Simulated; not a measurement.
# Li5LaCd2, a composed functional: a self-consistent calculation at fixed positions

Program: an electronic-structure code (development build), plane waves with its own PAW datasets. The cell is a crystal's, with a point defect. It was generated, and needn't be a real material.

## Input

Lengths are in Å, energies in eV and positions fractional. Keys for the starting density, mixing and convergence are left out.

```yaml
crystal:
  lattice:
    - [4.771212, 0.033712, -0.052834]
    - [-2.356411, 3.964028, 0.036626]
    - [-0.094415, 0.021065, 8.281358]
  atoms:
    - { symbol: Li, position: [0.992085, 0.959746, 0.261471] }
    - { symbol: Li, position: [0.977543, 0.968023, 0.746542] }
    - { symbol: Li, position: [0.360854, 0.657548, 0.584304] }
    - { symbol: La, position: [0.674097, 0.332739, 0.087566] }
    - { symbol: Li, position: [0.305579, 0.694563, 0.91296] }
    - { symbol: Li, position: [0.634938, 0.334073, 0.395184] }
    - { symbol: Cd, position: [0.319885, 0.662583, 0.234553] }
    - { symbol: Cd, position: [0.661103, 0.294981, 0.752929] }
kpoints:
  mp_grid: { grid: [5, 5, 2], shift: [0.0, 0.5, 0.5] }
magnetization:
  spin_polarized: false
scf:
  occupations: { method: fermi_dirac }
  lower_state_search: "off"
hamiltonian:
  pseudopotentials: { kind: paw }
  xc: { exchange: { rpbe: 0.33, b88: 0.67 }, correlation: pbe }
basis:
  ecutwfc: 420
```

## Result

- Free energy: -23833.9419 eV per cell, -2979.2427 eV per atom (its zero depends on the PAW datasets)
- Energy extrapolated to zero smearing: -23833.8723 eV per cell
- Valence electrons: 66
- k-points at the start of the run: 25
- Spin: not polarised

Electrons near each atom are the smooth valence density's integral over a sphere (radii in Å: Li 1.40, La 1.40, Cd 1.40). The spheres may overlap, only waves up to 11 Å⁻¹ are summed, and the values aren't ionic charges.

| Atom | Electrons |
|---|---|
| Li 1 | 2.86 |
| Li 2 | 2.68 |
| Li 3 | 2.54 |
| La 4 | 8.45 |
| Li 5 | 2.82 |
| Li 6 | 2.76 |
| Cd 7 | 19.03 |
| Cd 8 | 18.90 |

Long-wave Fourier components of the smooth valence density, as its integral over the cell times exp(-iG·r), in electrons:

| h k l | d, Å | Re | Im |
|---|---|---|---|
| 0 0 1 | 8.280 | 7.81 | -3.76 |
| 0 0 2 | 4.140 | -30.7 | -5.55 |
| 1 0 0 | 4.118 | -17.3 | 2.85 |
| 1 -1 0 | 4.066 | -21.3 | -2.83 |
| 0 1 0 | 3.981 | -14.3 | -3.85 |
| 1 0 -1 | 3.712 | 20.0 | 2.01 |
| 1 -1 -1 | 3.682 | -22.4 | -0.86 |
| 1 0 1 | 3.663 | -22.9 | 0.88 |
| 1 -1 1 | 3.618 | 14.3 | -2.73 |
| 0 1 1 | 3.595 | 19.9 | 3.34 |
| 0 1 -1 | 3.580 | -23.9 | -6.03 |
| 1 0 -2 | 2.944 | 7.78 | -1.31 |
| 1 -1 -2 | 2.933 | 8.56 | -2.77 |
| 1 0 2 | 2.896 | 6.11 | 2.44 |

This state isn't known to be the ground state.
